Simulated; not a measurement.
# La3In, a composed functional: a self-consistent calculation at fixed positions

Program: an electronic-structure code (development build), plane waves with its own PAW datasets. The cell is strained, with displaced atoms. It was generated, and needn't be a real material.

## Input

Lengths are in Å, energies in eV and positions fractional. Keys for the starting density, mixing and convergence are left out.

```yaml
crystal:
  lattice:
    - [4.914143, 0.003653, -0.020373]
    - [0.003653, 4.8949, -0.011572]
    - [-0.020373, -0.011572, 4.859928]
  atoms:
    - { symbol: La, position: [0.989861, 0.494291, 0.511921] }
    - { symbol: La, position: [0.500833, 0.993807, 0.487532] }
    - { symbol: La, position: [0.488728, 0.492653, 0.981396] }
    - { symbol: In, position: [0.989714, 0.987955, 0.056132] }
kpoints:
  mp_grid: { grid: [2, 2, 2], shift: [0, 0, 0] }
magnetization:
  spin_polarized: false
scf:
  occupations: { method: fermi_dirac }
hamiltonian:
  pseudopotentials: { kind: paw }
  xc: { exchange: pbesol, correlation: pbesol, exx: { coeff: 0.403 } }
basis:
  ecutwfc: 420
```

## Result

The hybrid ran on the mesh above. Its free energy and density were then corrected to a 4×4×4 mesh, by adding the change that a PBEsol run showed between the two meshes.

- Free energy: -24184.9028 eV per cell, -6046.2257 eV per atom (its zero depends on the PAW datasets)
- Valence electrons: 46
- k-points at the start of the run: 8
- Spin: not polarised

Electrons near each atom are the smooth valence density's integral over a sphere (radii in Å: La 1.40, In 1.40). The spheres may overlap, only waves up to 11 Å⁻¹ are summed, and the values aren't ionic charges.

| Atom | Electrons |
|---|---|
| La 1 | 8.31 |
| La 2 | 8.32 |
| La 3 | 8.31 |
| In 4 | 11.60 |

Long-wave Fourier components of the smooth valence density, as its integral over the cell times exp(-iG·r), in electrons:

| h k l | d, Å | Re | Im |
|---|---|---|---|
| 1 0 0 | 4.914 | 3.21 | 0.65 |
| 0 1 0 | 4.895 | 3.24 | 0.49 |
| 0 0 1 | 4.860 | 2.53 | -2.83 |
| 1 1 0 | 3.470 | 3.61 | 1.14 |
| 1 0 -1 | 3.470 | 2.91 | 2.62 |
| 1 -1 0 | 3.465 | 3.71 | 0.12 |
| 0 1 -1 | 3.457 | 2.85 | 4.63 |
| 1 0 1 | 3.441 | 3.37 | -2.91 |
| 0 1 1 | 3.441 | 3.42 | -3.88 |
| 1 1 -1 | 2.837 | 16.8 | 3.83 |
| 1 -1 -1 | 2.825 | 17.1 | 1.98 |
| 1 -1 1 | 2.818 | 17.0 | -2.10 |
| 1 1 1 | 2.812 | 17.2 | -0.24 |
| 2 0 0 | 2.457 | 13.8 | 1.48 |

This state isn't known to be the ground state.
